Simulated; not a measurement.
# SeBi2O2, RPBE with spin-orbit coupling: a self-consistent calculation at fixed positions

Program: an electronic-structure code (development build), plane waves with its own PAW datasets. The cell is strained, with displaced atoms. It was generated, and needn't be a real material.

## Input

Lengths are in Å, energies in eV and positions fractional. Keys for the starting density, mixing and convergence are left out.

```yaml
crystal:
  lattice:
    - [-0.016996, 3.891255, 0.021212]
    - [3.646368, -0.016996, 0.100247]
    - [1.65736, 1.90384, -5.944158]
  atoms:
    - { symbol: Se, position: [0.971749, 0.98371, 0.023283] }
    - { symbol: Bi, position: [0.362118, 0.374076, 0.286777] }
    - { symbol: Bi, position: [0.637398, 0.646587, 0.703909] }
    - { symbol: O, position: [0.48834, 0.96687, 0.986364] }
    - { symbol: O, position: [0.986613, 0.496675, 0.998078] }
kpoints:
  mp_grid: { grid: [5, 5, 3], shift: [0.0, 0.0, 0.5] }
magnetization:
  noncollinear: true
  spin_orbit: true
scf:
  occupations: { method: fermi_dirac }
hamiltonian:
  pseudopotentials: { kind: paw_fr }
  xc: rpbe
basis:
  ecutwfc: 420
```

## Result

- Free energy: -31514.1307 eV per cell, -6302.8261 eV per atom (its zero depends on the PAW datasets)
- Energy extrapolated to zero smearing: -31514.0939 eV per cell
- Valence electrons: 58
- k-points at the start of the run: 38
- Spin: spinor wavefunctions, with every site's spin moment under 0.01 μB

Electrons near each atom are the smooth valence density's integral over a sphere (radii in Å: Se 1.40, Bi 1.40, O 0.95). The spheres may overlap, only waves up to 11 Å⁻¹ are summed, and the values aren't ionic charges.

| Atom | Electrons |
|---|---|
| Se 1 | 16.12 |
| Bi 2 | 12.82 |
| Bi 3 | 12.77 |
| O 4 | 5.75 |
| O 5 | 5.86 |

Long-wave Fourier components of the smooth valence density, as the integral over the cell of the density times exp(-iG·r), in electrons:

| h k l | d, Å | Re | Im |
|---|---|---|---|
| 0 0 1 | 5.998 | 18.7 | -1.72 |
| 1 0 0 | 3.713 | -0.44 | 2.17 |
| 1 0 1 | 3.689 | 1.35 | -0.24 |
| 0 1 0 | 3.538 | -0.33 | 2.87 |
| 0 1 1 | 3.434 | 1.41 | 1.04 |
| 0 0 2 | 2.999 | 5.23 | -2.99 |
| 1 0 -1 | 2.805 | 22.9 | 3.23 |
| 1 0 2 | 2.773 | 23.7 | -0.91 |
| 0 1 -1 | 2.768 | 22.7 | 1.76 |
| 1 -1 0 | 2.672 | 15.6 | 1.97 |
| 1 1 1 | 2.647 | 15.6 | -1.06 |
| 0 1 2 | 2.623 | 22.0 | -0.61 |
| 1 -1 1 | 2.470 | -1.27 | -1.07 |
| 1 1 0 | 2.464 | -0.23 | 1.29 |

This state isn't known to be the ground state.
